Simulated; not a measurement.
# Cl2Mg, a composed functional: a self-consistent calculation at fixed positions

Program: an electronic-structure code (development build), plane waves with its own PAW datasets. The cell is strained, with displaced atoms. It was generated, and needn't be a real material.

## Input

Lengths are in Å, energies in eV and positions fractional. Keys for the starting density, mixing and convergence are left out.

```yaml
crystal:
  lattice:
    - [1.804095, 3.174247, -0.001849]
    - [-1.835221, 3.192218, 0.03785]
    - [-0.054373, -2.088252, 5.855028]
  atoms:
    - { symbol: Cl, position: [0.224838, 0.267617, 0.775793] }
    - { symbol: Cl, position: [0.670835, 0.742333, 0.179093] }
    - { symbol: Mg, position: [0.985641, 0.948718, 0.013628] }
kpoints:
  mp_grid: { grid: [6, 6, 3], shift: [0.0, 0.5, 0.5] }
magnetization:
  spin_polarized: false
scf:
  occupations: { method: fermi_dirac, width: 0.0294 }
  lower_state_search: "off"
hamiltonian:
  pseudopotentials: { kind: paw }
  xc:
    exchange: { pbe: { weight: 1.0, kappa: 0.937, mu: 0.1257 } }
    correlation: { pbe: { weight: 1.0, beta: 0.041 } }
basis:
  ecutwfc: 420
```

## Result

- Free energy: -4043.5070 eV per cell, -1347.8357 eV per atom (its zero depends on the PAW datasets)
- Energy extrapolated to zero smearing: -4043.5070 eV per cell
- Valence electrons: 24
- k-points at the start of the run: 54
- Spin: not polarised

Electrons near each atom are the smooth valence density's integral over a sphere (radii in Å: Cl 1.28, Mg 1.40). The spheres may overlap, only waves up to 11 Å⁻¹ are summed, and the values aren't ionic charges.

| Atom | Electrons |
|---|---|
| Cl 1 | 6.28 |
| Cl 2 | 6.38 |
| Mg 3 | 9.39 |

Long-wave Fourier components of the smooth valence density, as its integral over the cell times exp(-iG·r), in electrons:

| h k l | d, Å | Re | Im |
|---|---|---|---|
| 0 0 1 | 5.866 | 12.2 | -0.16 |
| 0 1 0 | 3.135 | 6.20 | 2.33 |
| 1 1 -1 | 3.126 | 5.87 | 3.35 |
| 1 0 0 | 3.090 | 5.89 | 0.24 |
| 1 1 0 | 3.004 | -0.12 | 0.85 |
| 1 0 -1 | 2.975 | 0.10 | -0.08 |
| 0 1 -1 | 2.961 | -0.23 | 4.01 |
| 0 0 2 | 2.933 | 1.68 | -2.74 |
| 0 1 1 | 2.604 | 11.6 | 2.12 |
| 1 1 -2 | 2.565 | 10.6 | 3.72 |
| 1 0 1 | 2.543 | 10.8 | 2.16 |
| 1 1 1 | 2.374 | 3.71 | 1.02 |
| 1 0 -2 | 2.361 | 4.10 | 1.51 |
| 0 1 -2 | 2.328 | 3.31 | 3.73 |

This state isn't known to be the ground state.
